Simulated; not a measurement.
# Si4Ta4Rh4, r2SCAN: a self-consistent calculation at fixed positions

Program: an electronic-structure code (development build), plane waves with its own PAW datasets. The cell is a slab in vacuum. It was generated, and needn't be a real material.

## Input

Lengths are in Å, energies in eV and positions fractional. Keys for the starting density, mixing and convergence are left out.

```yaml
crystal:
  lattice:
    - [7.110618, 0.0, 0.0]
    - [-0.135763, 6.165387, 0.0]
    - [0.0, 0.0, 10.825703]
  atoms:
    - { symbol: Si, position: [0.649339, 0.775139, 0.098611] }
    - { symbol: Si, position: [0.117754, 0.707744, 0.249152] }
    - { symbol: Si, position: [0.846529, 0.247773, 0.083715] }
    - { symbol: Si, position: [0.355509, 0.215681, 0.237349] }
    - { symbol: Ta, position: [0.169953, 0.012121, 0.07278] }
    - { symbol: Ta, position: [0.685206, 0.44614, 0.231037] }
    - { symbol: Ta, position: [0.32448, 0.486033, 0.079456] }
    - { symbol: Ta, position: [0.841495, 0.96558, 0.237212] }
    - { symbol: Rh, position: [0.57293, 0.151438, 0.093777] }
    - { symbol: Rh, position: [0.061154, 0.318416, 0.2432] }
    - { symbol: Rh, position: [0.941582, 0.647092, 0.078841] }
    - { symbol: Rh, position: [0.457785, 0.86338, 0.255862] }
kpoints:
  mp_grid: { grid: [3, 3, 1], shift: [0.5, 0.0, 0.0] }
magnetization:
  spin_polarized: false
scf:
  occupations: { method: fermi_dirac }
  lower_state_search: "off"
hamiltonian:
  pseudopotentials: { kind: paw }
  xc: r2scan
basis:
  ecutwfc: 500
```

## Result

- Free energy: -67985.0069 eV per cell, -5665.4172 eV per atom (its zero depends on the PAW datasets)
- Energy extrapolated to zero smearing: -67984.8202 eV per cell
- Valence electrons: 136
- k-points at the start of the run: 5
- Spin: not polarised

Electrons near each atom are the smooth valence density's integral over a sphere (radii in Å: Si 1.40, Ta 1.40, Rh 1.40). The spheres may overlap, only waves up to 11 Å⁻¹ are summed, and the values aren't ionic charges.

| Atom | Electrons |
|---|---|
| Si 1 | 4.26 |
| Si 2 | 3.76 |
| Si 3 | 4.65 |
| Si 4 | 4.36 |
| Ta 5 | 11.08 |
| Ta 6 | 11.39 |
| Ta 7 | 11.09 |
| Ta 8 | 11.47 |
| Rh 9 | 17.08 |
| Rh 10 | 16.75 |
| Rh 11 | 16.69 |
| Rh 12 | 16.51 |

Long-wave Fourier components of the smooth valence density, as its integral over the cell times exp(-iG·r), in electrons:

| h k l | d, Å | Re | Im |
|---|---|---|---|
| 0 0 1 | 10.826 | 58.6 | -96.3 |
| 1 0 0 | 7.109 | 2.36 | 3.01 |
| 0 1 0 | 6.165 | 4.01 | -5.73 |
| 1 0 1 | 5.942 | 7.33 | -1.05 |
| 1 0 -1 | 5.942 | -2.38 | -0.24 |
| 0 0 2 | 5.413 | -27.3 | -52.6 |
| 0 1 1 | 5.357 | -6.07 | -6.86 |
| 0 1 -1 | 5.357 | 4.06 | 1.44 |
| 1 -1 0 | 4.709 | -11.3 | -0.98 |
| 1 1 0 | 4.608 | -14.2 | 1.87 |
| 1 -1 1 | 4.318 | 4.08 | -5.96 |
| 1 -1 -1 | 4.318 | -11.3 | -23.7 |
| 1 0 2 | 4.307 | 4.29 | -7.66 |
| 1 0 -2 | 4.307 | -0.70 | -5.60 |

This state isn't known to be the ground state.
